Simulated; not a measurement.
# PdSbPr, r2SCAN: a self-consistent calculation at fixed positions

Program: an electronic-structure code (development build), plane waves with its own PAW datasets. The cell is a known structure type with other elements put in, at an estimated volume. It was generated, and needn't be a real material.

## Input

Lengths are in Å, energies in eV and positions fractional. Keys for the starting density, mixing and convergence are left out.

```yaml
crystal:
  lattice:
    - [0.0, 3.35900585, 3.35900585]
    - [3.35900585, 0.0, 3.35900585]
    - [3.35900585, 3.35900585, 0.0]
  atoms:
    - { symbol: Pd, position: [0.0, 0.0, 0.0] }
    - { symbol: Sb, position: [0.5, 0.5, 0.5] }
    - { symbol: Pr, position: [0.25, 0.25, 0.25] }
kpoints:
  mp_grid: { grid: [5, 5, 5], shift: [0.0, 0.0, 0.0] }
magnetization:
  spin_polarized: false
scf:
  occupations: { method: fermi_dirac, width: 0.0103 }
  lower_state_search: standard
hamiltonian:
  pseudopotentials: { kind: paw }
  xc: r2scan
basis:
  ecutwfc: 500
```

## Result

- Free energy: -20433.2914 eV per cell, -6811.0971 eV per atom (its zero depends on the PAW datasets)
- Energy extrapolated to zero smearing: -20433.2913 eV per cell
- Valence electrons: 46
- k-points at the start of the run: 10
- Spin: not polarised

Electrons near each atom are the smooth valence density's integral over a sphere (radii in Å: Pd 1.40, Sb 1.40, Pr 1.40). The spheres may overlap, only waves up to 11 Å⁻¹ are summed, and the values aren't ionic charges.

| Atom | Electrons |
|---|---|
| Pd 1 | 17.28 |
| Sb 2 | 13.32 |
| Pr 3 | 10.60 |

Long-wave Fourier components of the smooth valence density, as the integral over the cell of the density times exp(-iG·r), in electrons:

| h k l | d, Å | Re | Im |
|---|---|---|---|
| 0 1 0 | 3.879 | 3.07 | -7.50 |
| 1 0 0 | 3.879 | 3.07 | -7.50 |
| 0 0 1 | 3.879 | 3.07 | -7.50 |
| 1 1 1 | 3.879 | 3.07 | 7.50 |
| 1 1 0 | 3.359 | 16.0 | 0.00 |
| 0 1 1 | 3.359 | 16.0 | 0.00 |
| 1 0 1 | 3.359 | 16.0 | 0.00 |
| 1 -1 0 | 2.375 | 20.1 | 0.00 |
| 1 2 1 | 2.375 | 20.1 | 0.00 |
| 2 1 1 | 2.375 | 20.1 | 0.00 |
| 0 1 -1 | 2.375 | 20.1 | 0.00 |
| 1 0 -1 | 2.375 | 20.1 | 0.00 |
| 1 1 2 | 2.375 | 20.1 | 0.00 |
| 0 2 1 | 2.026 | 1.68 | 2.38 |

This state isn't known to be the ground state. Spin polarisation was switched off, and a magnetic state may lie much lower.
